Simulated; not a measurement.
# PdMn3N, PBE with spin-orbit coupling: a self-consistent calculation at fixed positions

Program: an electronic-structure code (development build), plane waves with its own PAW datasets. The cell is strained, with displaced atoms. It was generated, and needn't be a real material.

## Input

Lengths are in Å, energies in eV and positions fractional. Keys for the starting density, mixing and convergence are left out.

```yaml
crystal:
  lattice:
    - [4.108768, -0.003894, 0.009191]
    - [-0.003894, 4.096173, -0.003881]
    - [0.009191, -0.003881, 4.099177]
  atoms:
    - { symbol: Pd, position: [0.041391, 0.997478, 0.984703], spin: 1, spin_axis: [0.00224, -0.00095, 1.0] }
    - { symbol: Mn, position: [0.02003, 0.525894, 0.51089], spin: -4.5, spin_axis: [0.00224, -0.00095, 1.0] }
    - { symbol: Mn, position: [0.505719, 0.019429, 0.525009], spin: 4.5, spin_axis: [0.00224, -0.00095, 1.0] }
    - { symbol: Mn, position: [0.51414, 0.490721, 0.009185], spin: -4.5, spin_axis: [0.00224, -0.00095, 1.0] }
    - { symbol: "N", position: [0.480432, 0.487306, 0.490227] }
kpoints:
  mp_grid: { grid: [5, 5, 5], shift: [0.5, 0.0, 0.0] }
magnetization:
  noncollinear: true
  spin_orbit: true
scf:
  occupations: { method: methfessel_paxton, width: 0.1256 }
hamiltonian:
  pseudopotentials: { kind: paw_fr }
  xc: pbe
basis:
  ecutwfc: 420
```

## Result

- Free energy: -19056.6381 eV per cell, -3811.3276 eV per atom (its zero depends on the PAW datasets)
- Energy extrapolated to zero smearing: -19056.6373 eV per cell
- Valence electrons: 68
- k-points at the start of the run: 125
- Spin: spinor wavefunctions
- Total spin moment of the cell: about (1.9, 3.1, 0.1) μB

Electrons near each atom are the smooth valence density's integral over a sphere (radii in Å: Pd 1.40, Mn 1.40, N 1.02). The spheres may overlap, only waves up to 11 Å⁻¹ are summed, and the values aren't ionic charges. The spin moments are the program's own, under a smooth weight round each atom that overlaps its neighbours', so an atom can show some of a neighbour's spin and they needn't add up to the total.

| Atom | Electrons | Spin moment (x, y, z), μB |
|---|---|---|
| Pd 1 | 17.24 | 0.05, 0.08, 0.00 |
| Mn 2 | 14.51 | 1.74, 2.70, -0.01 |
| Mn 3 | 14.49 | -1.75, -2.68, 0.06 |
| Mn 4 | 14.45 | 1.73, 2.74, 0.00 |
| N 5 | 5.03 | 0.11, 0.18, 0.00 |

Long-wave Fourier components of the smooth valence density, as its integral over the cell times exp(-iG·r), in electrons:

| h k l | d, Å | Re | Im |
|---|---|---|---|
| 1 0 0 | 4.109 | -2.42 | -4.18 |
| 0 0 1 | 4.099 | -1.83 | 3.14 |
| 0 1 0 | 4.096 | -1.86 | -0.32 |
| 1 0 1 | 2.908 | 4.38 | 0.29 |
| 1 -1 0 | 2.904 | 3.96 | -5.69 |
| 0 1 -1 | 2.900 | 4.45 | -3.34 |
| 1 1 0 | 2.898 | 4.60 | 2.15 |
| 1 0 -1 | 2.895 | 3.67 | -1.62 |
| 0 1 1 | 2.895 | 4.47 | 2.23 |
| 1 -1 1 | 2.374 | 32.5 | -4.63 |
| 1 1 1 | 2.368 | 31.7 | -8.63 |
| 1 1 -1 | 2.364 | 32.0 | -5.14 |
| 1 -1 -1 | 2.364 | 31.7 | -1.05 |
| 2 0 0 | 2.054 | 31.5 | -7.13 |

A later search on this cell and these settings reached a state 31 meV per atom lower, so the state above isn't the ground state.
